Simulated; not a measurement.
# HfCs2Cl6, a composed functional: a self-consistent calculation at fixed positions

Program: an electronic-structure code (development build), plane waves with its own PAW datasets. The cell is a known structure type with other elements put in, at an estimated volume. It was generated, and needn't be a real material. It carries a charge of +1 e.

## Input

Lengths are in Å, energies in eV and positions fractional. Keys for the starting density, mixing and convergence are left out.

```yaml
crystal:
  lattice:
    - [3.736901, 6.4725, 0.0]
    - [-3.736901, 6.4725, 0.0]
    - [0.0, 0.0, 5.848045]
  atoms:
    - { symbol: Hf, position: [0.0, 0.0, 0.0] }
    - { symbol: Cs, position: [0.3333, 0.3334, 0.692] }
    - { symbol: Cs, position: [0.6667, 0.6666, 0.308] }
    - { symbol: Cl, position: [0.16, 0.68, 0.198] }
    - { symbol: Cl, position: [0.16, 0.16, 0.198] }
    - { symbol: Cl, position: [0.68, 0.16, 0.198] }
    - { symbol: Cl, position: [0.84, 0.32, 0.802] }
    - { symbol: Cl, position: [0.32, 0.84, 0.802] }
    - { symbol: Cl, position: [0.84, 0.84, 0.802] }
kpoints:
  mp_grid: { grid: [3, 3, 3], shift: [0.0, 0.0, 0.0] }
magnetization:
  spin_polarized: false
scf:
  occupations: { method: fermi_dirac }
  lower_state_search: "off"
hamiltonian:
  pseudopotentials: { kind: paw }
  xc: { exchange: r2scan, correlation: pbesol }
total_charge: 1
basis:
  ecutwfc: 500
```

## Result

- Free energy: -33679.0859 eV per cell, -3742.1207 eV per atom (its zero depends on the PAW datasets)
- Energy extrapolated to zero smearing: -33678.9440 eV per cell
- Valence electrons: 85
- k-points at the start of the run: 10
- Spin: not polarised

Electrons near each atom are the smooth valence density's integral over a sphere (radii in Å: Hf 1.40, Cs 1.40, Cl 1.28). The spheres may overlap, only waves up to 11 Å⁻¹ are summed, and the values aren't ionic charges.

| Atom | Electrons |
|---|---|
| Hf 1 | 24.14 |
| Cs 2 | 6.66 |
| Cs 3 | 6.66 |
| Cl 4 | 6.25 |
| Cl 5 | 6.25 |
| Cl 6 | 6.25 |
| Cl 7 | 6.25 |
| Cl 8 | 6.25 |
| Cl 9 | 6.25 |

Long-wave Fourier components of the smooth valence density, as the integral over the cell of the density times exp(-iG·r), in electrons:

| h k l | d, Å | Re | Im |
|---|---|---|---|
| 0 1 0 | 6.473 | 24.3 | 0.00 |
| 1 0 0 | 6.473 | 24.3 | 0.00 |
| 1 1 0 | 6.473 | 24.3 | 0.00 |
| 0 0 1 | 5.848 | 29.5 | 0.00 |
| 0 1 1 | 4.339 | 25.3 | 0.00 |
| 0 1 -1 | 4.339 | 23.9 | 0.00 |
| 1 0 1 | 4.339 | 25.3 | 0.00 |
| 1 0 -1 | 4.339 | 23.9 | 0.00 |
| 1 1 1 | 4.339 | 23.9 | 0.00 |
| 1 1 -1 | 4.339 | 25.3 | 0.00 |
| 1 2 0 | 3.737 | 19.1 | 0.00 |
| 1 -1 0 | 3.737 | 19.1 | 0.00 |
| 2 1 0 | 3.737 | 19.1 | 0.00 |
| 0 2 0 | 3.236 | 3.05 | 0.00 |

This state isn't known to be the ground state.
